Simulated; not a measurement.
# CrF6Ni, r2SCAN +U: a self-consistent calculation at fixed positions

Program: an electronic-structure code (development build), plane waves with its own PAW datasets. The cell is a known structure type with other elements put in, at an estimated volume. It was generated, and needn't be a real material.

## Input

Lengths are in Å, energies in eV and positions fractional. Keys for the starting density, mixing and convergence are left out.

```yaml
crystal:
  lattice:
    - [4.915589, 0.0, 0.0]
    - [-2.457795, 4.257027, 0.0]
    - [-2.457795, 1.419009, 4.335378]
  atoms:
    - { symbol: Cr, position: [0.5, 0.5, 0.5], spin: 3.0 }
    - { symbol: F, position: [0.421, 0.981, 0.249] }
    - { symbol: F, position: [0.019, 0.191, 0.249] }
    - { symbol: F, position: [0.809, 0.579, 0.249] }
    - { symbol: F, position: [0.579, 0.019, 0.751] }
    - { symbol: F, position: [0.981, 0.809, 0.751] }
    - { symbol: F, position: [0.191, 0.421, 0.751] }
    - { symbol: Ni, position: [0.0, 0.0, 0.0], spin: -2.0 }
kpoints:
  mp_grid: { grid: [5, 5, 4], shift: [0.0, 0.0, 0.5] }
magnetization:
  spin_polarized: true
scf:
  occupations: { method: fermi_dirac }
hamiltonian:
  pseudopotentials: { kind: paw }
  xc: r2scan
  hubbard:
    projectors: all-electron-ortho-atomic
    sites:
      - { species: Cr, l: d, u_eff: 6.62 }
      - { species: Ni, l: d, u_eff: 4.41 }
    double_counting: amf
total_charge: 1
basis:
  ecutwfc: 500
```

## Result

- Free energy: -14095.1586 eV per cell, -1761.8948 eV per atom (its zero depends on the PAW datasets)
- Energy extrapolated to zero smearing: -14095.1580 eV per cell
- Valence electrons: 73
- k-points at the start of the run: 50
- Spin: collinear
- Total spin moment of the cell: about 1.0 μB

Electrons near each atom are the smooth valence density's integral over a sphere (radii in Å: Cr 1.40, F 0.96, Ni 1.38). The spheres may overlap, only waves up to 11 Å⁻¹ are summed, and the values aren't ionic charges. The spin moments are the program's own, from other spheres that don't overlap.

| Atom | Electrons | Spin moment, μB |
|---|---|---|
| Cr 1 | 12.21 | 0.70 |
| F 2 | 6.62 | 0.11 |
| F 3 | 6.63 | 0.08 |
| F 4 | 6.63 | 0.07 |
| F 5 | 6.62 | 0.11 |
| F 6 | 6.63 | 0.08 |
| F 7 | 6.63 | 0.07 |
| Ni 8 | 18.35 | -0.28 |

Long-wave Fourier components of the smooth valence density, as its integral over the cell times exp(-iG·r), in electrons:

| h k l | d, Å | Re | Im |
|---|---|---|---|
| 0 0 1 | 4.335 | 4.54 | 0.00 |
| 1 0 0 | 4.046 | 10.1 | 0.00 |
| 0 1 0 | 4.046 | 10.1 | 0.00 |
| 1 -1 -1 | 4.046 | 10.1 | 0.00 |
| 1 -1 0 | 3.562 | 20.0 | 0.00 |
| 1 0 -1 | 3.562 | 20.0 | 0.00 |
| 0 1 1 | 3.562 | 20.0 | 0.00 |
| 1 0 1 | 2.584 | 23.6 | 0.00 |
| 0 1 -1 | 2.584 | 23.6 | 0.00 |
| 1 -1 -2 | 2.584 | 23.6 | 0.00 |
| 2 -1 -1 | 2.458 | 7.03 | 0.00 |
| 1 1 0 | 2.458 | 7.03 | 0.00 |
| 1 -2 -1 | 2.458 | 7.03 | 0.00 |
| 0 1 2 | 2.220 | -0.44 | 0.00 |

This state isn't known to be the ground state.
